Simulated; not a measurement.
# Cr2Se2, r2SCAN: a self-consistent calculation at fixed positions

Program: an electronic-structure code (development build), plane waves with its own PAW datasets. The cell is a known structure type with other elements put in, at an estimated volume. It was generated, and needn't be a real material.

## Input

Lengths are in Å, energies in eV and positions fractional. Keys for the starting density, mixing and convergence are left out.

```yaml
crystal:
  lattice:
    - [1.97550367, 3.42167233, 0.0]
    - [-1.97550367, 3.42167233, 0.0]
    - [0.0, 0.0, 6.44808677]
  atoms:
    - { symbol: Cr, position: [0.66667, 0.66666, 0.0] }
    - { symbol: Cr, position: [0.33334, 0.33333, 0.5] }
    - { symbol: Se, position: [0.66667, 0.66666, 0.375] }
    - { symbol: Se, position: [0.33334, 0.33333, 0.875] }
kpoints:
  mp_grid: { grid: [5, 5, 3], shift: [0.0, 0.0, 0.0] }
magnetization:
  spin_polarized: false
scf:
  occupations: { method: fermi_dirac, width: 0.1347 }
  lower_state_search: "off"
hamiltonian:
  pseudopotentials: { kind: paw }
  xc: r2scan
basis:
  ecutwfc: 500
```

## Result

- Free energy: -17719.9177 eV per cell, -4429.9794 eV per atom (its zero depends on the PAW datasets)
- Energy extrapolated to zero smearing: -17719.6704 eV per cell
- Valence electrons: 60
- k-points at the start of the run: 10
- Spin: not polarised

Electrons near each atom are the smooth valence density's integral over a sphere (radii in Å: Cr 1.40, Se 1.40). The spheres may overlap, only waves up to 11 Å⁻¹ are summed, and the values aren't ionic charges.

| Atom | Electrons |
|---|---|
| Cr 1 | 13.31 |
| Cr 2 | 13.31 |
| Se 3 | 15.30 |
| Se 4 | 15.30 |

Long-wave Fourier components of the smooth valence density, as the integral over the cell of the density times exp(-iG·r), in electrons:

| h k l | d, Å | Re | Im |
|---|---|---|---|
| 1 1 0 | 3.422 | -21.9 | 0.00 |
| 0 1 0 | 3.422 | -21.9 | 0.00 |
| 1 0 0 | 3.422 | -21.9 | 0.00 |
| 0 0 2 | 3.224 | 19.6 | 22.8 |
| 1 1 1 | 3.022 | -13.4 | -2.89 |
| 1 1 -1 | 3.022 | 13.4 | -2.89 |
| 0 1 1 | 3.022 | 13.4 | 2.89 |
| 0 1 -1 | 3.022 | -13.4 | 2.89 |
| 1 0 1 | 3.022 | 13.4 | 2.89 |
| 1 0 -1 | 3.022 | -13.4 | 2.89 |
| 1 1 2 | 2.346 | -7.83 | -8.98 |
| 1 1 -2 | 2.346 | -7.83 | 8.98 |
| 0 1 2 | 2.346 | -7.83 | -8.98 |
| 0 1 -2 | 2.346 | -7.83 | 8.98 |

This state isn't known to be the ground state. Spin polarisation was switched off, and a magnetic state may lie much lower.
